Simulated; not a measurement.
# ZnO2, a composed functional: a self-consistent calculation at fixed positions

Program: an electronic-structure code (development build), plane waves with its own PAW datasets. The cell is a crystal's, with a point defect. It was generated, and needn't be a real material.

## Input

Lengths are in Å, energies in eV and positions fractional. Keys for the starting density, mixing and convergence are left out.

```yaml
crystal:
  lattice:
    - [1.717636, 2.87175, -0.019856]
    - [-1.653235, 2.834568, 0.001916]
    - [-0.033954, -0.016153, 5.257033]
  atoms:
    - { symbol: Zn, position: [0.308021, 0.397995, 0.990071] }
    - { symbol: O, position: [0.314216, 0.366138, 0.357805] }
    - { symbol: O, position: [0.607076, 0.678228, 0.878097] }
kpoints:
  mp_grid: { grid: [6, 6, 4], shift: [0.0, 0.5, 0.0] }
magnetization:
  spin_polarized: false
scf:
  occupations: { method: fermi_dirac }
  lower_state_search: "off"
hamiltonian:
  pseudopotentials: { kind: paw }
  xc:
    exchange: { pbe: { weight: 1.0, kappa: 1.026, mu: 0.1071 } }
    correlation: pbesol
basis:
  ecutwfc: 420
```

## Result

- Free energy: -4386.7121 eV per cell, -1462.2374 eV per atom (its zero depends on the PAW datasets)
- Energy extrapolated to zero smearing: -4386.6024 eV per cell
- Valence electrons: 24
- k-points at the start of the run: 72
- Spin: not polarised

Electrons near each atom are the smooth valence density's integral over a sphere (radii in Å: Zn 1.40, O 0.95). The spheres may overlap, only waves up to 11 Å⁻¹ are summed, and the values aren't ionic charges.

| Atom | Electrons |
|---|---|
| Zn 1 | 11.85 |
| O 2 | 5.21 |
| O 3 | 5.52 |

Long-wave Fourier components of the smooth valence density, as its integral over the cell times exp(-iG·r), in electrons:

| h k l | d, Å | Re | Im |
|---|---|---|---|
| 0 0 1 | 5.257 | 10.7 | 0.21 |
| 1 0 0 | 2.930 | -8.01 | -8.83 |
| 0 1 0 | 2.874 | -11.2 | -4.09 |
| 1 1 0 | 2.853 | -4.90 | 7.37 |
| 0 0 2 | 2.628 | 7.04 | 8.70 |
| 1 0 -1 | 2.575 | -0.04 | -2.08 |
| 1 0 1 | 2.544 | -7.93 | -4.30 |
| 0 1 1 | 2.530 | -10.0 | 0.15 |
| 1 1 -1 | 2.514 | -6.47 | 1.89 |
| 0 1 -1 | 2.513 | -1.43 | -0.70 |
| 1 1 1 | 2.501 | 3.08 | 2.98 |
| 1 0 -2 | 1.971 | -3.54 | -1.64 |
| 0 1 2 | 1.947 | -4.76 | -6.78 |
| 1 0 2 | 1.943 | -0.70 | -8.70 |

This state isn't known to be the ground state.
